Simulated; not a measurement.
# Sr2MoFeO6, LDA: a self-consistent calculation at fixed positions

Program: an electronic-structure code (development build), plane waves with its own PAW datasets. The cell is strained, with displaced atoms. It was generated, and needn't be a real material. It carries a charge of +2 e.

## Input

Lengths are in Å, energies in eV and positions fractional. Keys for the starting density, mixing and convergence are left out.

```yaml
crystal:
  lattice:
    - [0.010458, 5.66785, 0.157622]
    - [5.737943, 0.010458, 0.010093]
    - [2.86704, 2.727325, -3.910836]
  atoms:
    - { symbol: Sr, position: [0.802247, 0.294085, 0.485891] }
    - { symbol: Sr, position: [0.250715, 0.742262, 0.536953] }
    - { symbol: Mo, position: [0.514918, 0.512872, 0.994515] }
    - { symbol: Fe, position: [0.016761, 0.003323, 0.987073] }
    - { symbol: O, position: [0.234464, 0.231965, 0.514798] }
    - { symbol: O, position: [0.802275, 0.78638, 0.422764] }
    - { symbol: O, position: [0.26447, 0.270198, 0.967394] }
    - { symbol: O, position: [0.237056, 0.764845, 0.002764] }
    - { symbol: O, position: [0.766653, 0.7269, 0.033238] }
    - { symbol: O, position: [0.753423, 0.254508, 0.999362] }
kpoints:
  mp_grid: { grid: [4, 4, 5], shift: [0.5, 0.0, 0.0] }
magnetization:
  spin_polarized: false
scf:
  occupations: { method: gaussian, width: 0.0248 }
  lower_state_search: "off"
hamiltonian:
  pseudopotentials: { kind: paw }
  xc: lda
total_charge: 2
basis:
  ecutwfc: 420
```

## Result

- Free energy: -19508.5156 eV per cell, -1950.8516 eV per atom (its zero depends on the PAW datasets)
- Energy extrapolated to zero smearing: -19508.5131 eV per cell
- Valence electrons: 84
- k-points at the start of the run: 40
- Spin: not polarised

Electrons near each atom are the smooth valence density's integral over a sphere (radii in Å: Sr 1.40, Mo 1.40, Fe 1.40, O 0.95). The spheres may overlap, only waves up to 11 Å⁻¹ are summed, and the values aren't ionic charges.

| Atom | Electrons |
|---|---|
| Sr 1 | 7.97 |
| Sr 2 | 7.93 |
| Mo 3 | 12.39 |
| Fe 4 | 16.83 |
| O 5 | 5.54 |
| O 6 | 5.54 |
| O 7 | 5.49 |
| O 8 | 5.54 |
| O 9 | 5.53 |
| O 10 | 5.51 |

Long-wave Fourier components of the smooth valence density, as the integral over the cell of the density times exp(-iG·r), in electrons:

| h k l | d, Å | Re | Im |
|---|---|---|---|
| 1 0 0 | 4.744 | 8.16 | -1.09 |
| 0 1 0 | 4.666 | 1.64 | 0.61 |
| 0 1 1 | 4.651 | 5.61 | 1.43 |
| 1 0 1 | 4.500 | 6.64 | 0.13 |
| 1 1 1 | 4.037 | 20.8 | 3.14 |
| 1 -1 0 | 4.023 | 19.9 | -3.17 |
| 0 0 1 | 3.990 | 20.5 | 0.22 |
| 1 1 0 | 2.900 | 18.2 | -3.08 |
| 1 -1 -1 | 2.887 | 18.7 | -1.66 |
| 0 2 1 | 2.869 | 17.7 | -1.37 |
| 2 0 1 | 2.831 | 17.2 | -4.96 |
| 1 -1 1 | 2.782 | 17.2 | -3.65 |
| 1 1 2 | 2.780 | 17.5 | -5.26 |
| 1 0 -1 | 2.461 | -2.90 | 0.42 |

This state isn't known to be the ground state. Spin polarisation was switched off, and a magnetic state may lie much lower.
